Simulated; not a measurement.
# AuLi, PBEsol: a self-consistent calculation at fixed positions

Program: an electronic-structure code (development build), plane waves with its own PAW datasets. The cell is a crystal's, with a point defect. It was generated, and needn't be a real material.

## Input

Lengths are in Å, energies in eV and positions fractional. Keys for the starting density, mixing and convergence are left out.

```yaml
crystal:
  lattice:
    - [3.13903, -0.005174, -0.007239]
    - [-0.005174, 3.138497, 0.001082]
    - [-0.007239, 0.001082, 3.143513]
  atoms:
    - { symbol: Au, position: [0.989311, 0.014181, 0.018249] }
    - { symbol: Li, position: [0.502648, 0.515144, 0.4994] }
kpoints:
  mp_grid: { grid: [6, 6, 6], shift: [0.5, 0.5, 0.0] }
magnetization:
  spin_polarized: false
scf:
  occupations: { method: methfessel_paxton, width: 0.0216 }
  lower_state_search: "off"
hamiltonian:
  pseudopotentials: { kind: paw }
  xc: pbesol
basis:
  ecutwfc: 420
```

## Result

- Free energy: -13211.0590 eV per cell, -6605.5295 eV per atom (its zero depends on the PAW datasets)
- Energy extrapolated to zero smearing: -13211.0589 eV per cell
- Valence electrons: 22
- k-points at the start of the run: 108
- Spin: not polarised

Electrons near each atom are the smooth valence density's integral over a sphere (radii in Å: Au 1.40, Li 1.40). The spheres may overlap, only waves up to 11 Å⁻¹ are summed, and the values aren't ionic charges.

| Atom | Electrons |
|---|---|
| Au 1 | 17.80 |
| Li 2 | 2.99 |

Long-wave Fourier components of the smooth valence density, as its integral over the cell times exp(-iG·r), in electrons:

| h k l | d, Å | Re | Im |
|---|---|---|---|
| 0 0 1 | 3.143 | 10.2 | -1.41 |
| 1 0 0 | 3.139 | 10.2 | 0.85 |
| 0 1 0 | 3.139 | 10.2 | -0.90 |
| 1 0 -1 | 2.226 | 9.74 | 1.47 |
| 1 -1 0 | 2.223 | 9.76 | 1.42 |
| 0 1 1 | 2.222 | 9.68 | -1.82 |
| 0 1 -1 | 2.220 | 9.83 | 0.06 |
| 1 0 1 | 2.216 | 9.81 | -0.41 |
| 1 1 0 | 2.216 | 9.81 | -0.36 |
| 1 -1 -1 | 1.818 | 4.29 | 1.48 |
| 1 1 -1 | 1.813 | 4.46 | 0.71 |
| 1 -1 1 | 1.812 | 4.47 | 0.13 |
| 1 1 1 | 1.809 | 4.40 | -0.65 |
| 0 0 2 | 1.572 | 5.43 | -0.96 |

This state isn't known to be the ground state.
